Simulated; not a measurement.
# SeGd, PBE: a self-consistent calculation at fixed positions

Program: an electronic-structure code (development build), plane waves with its own PAW datasets. The cell is a known structure type with other elements put in, then strained and with its atoms displaced. It was generated, and needn't be a real material.

## Input

Lengths are in Å, energies in eV and positions fractional. Keys for the starting density, mixing and convergence are left out.

```yaml
crystal:
  lattice:
    - [-0.010017, 2.941663, 2.941286]
    - [2.962933, -0.034013, 2.965282]
    - [2.988143, 2.990869, -0.059223]
  atoms:
    - { symbol: Se, position: [0.503666, 0.500886, 0.410247] }
    - { symbol: Gd, position: [0.981497, 0.124875, 0.919504] }
kpoints:
  mp_grid: { grid: [5, 5, 5], shift: [0.5, 0.5, 0.5] }
magnetization:
  spin_polarized: false
scf:
  occupations: { method: fermi_dirac }
  lower_state_search: "off"
hamiltonian:
  pseudopotentials: { kind: paw }
  xc: pbe
basis:
  ecutwfc: 420
```

## Result

- Free energy: -14797.8245 eV per cell, -7398.9122 eV per atom (its zero depends on the PAW datasets)
- Energy extrapolated to zero smearing: -14797.3991 eV per cell
- Valence electrons: 34
- k-points at the start of the run: 63
- Spin: not polarised

Electrons near each atom are the smooth valence density's integral over a sphere (radii in Å: Se 1.40, Gd 1.40). The spheres may overlap, only waves up to 11 Å⁻¹ are summed, and the values aren't ionic charges.

| Atom | Electrons |
|---|---|
| Se 1 | 15.25 |
| Gd 2 | 15.95 |

Long-wave Fourier components of the smooth valence density, as its integral over the cell times exp(-iG·r), in electrons:

| h k l | d, Å | Re | Im |
|---|---|---|---|
| 0 0 1 | 3.495 | 0.25 | -0.66 |
| 0 1 0 | 3.456 | -3.58 | -8.31 |
| 1 0 0 | 3.419 | -0.23 | 1.64 |
| 1 1 1 | 3.404 | 1.37 | -7.95 |
| 1 0 1 | 2.982 | 17.9 | 11.8 |
| 1 1 0 | 2.982 | 19.1 | -6.82 |
| 0 1 1 | 2.980 | 19.3 | 2.88 |
| 0 1 -1 | 2.139 | 9.02 | -11.5 |
| 1 0 -1 | 2.120 | 13.5 | -7.29 |
| 1 1 2 | 2.113 | 10.5 | 9.73 |
| 1 -1 0 | 2.103 | 12.6 | 5.48 |
| 1 2 1 | 2.096 | 11.2 | -1.69 |
| 2 1 1 | 2.080 | 14.1 | 3.63 |
| 1 1 -1 | 1.819 | -3.56 | -1.35 |

This state isn't known to be the ground state.
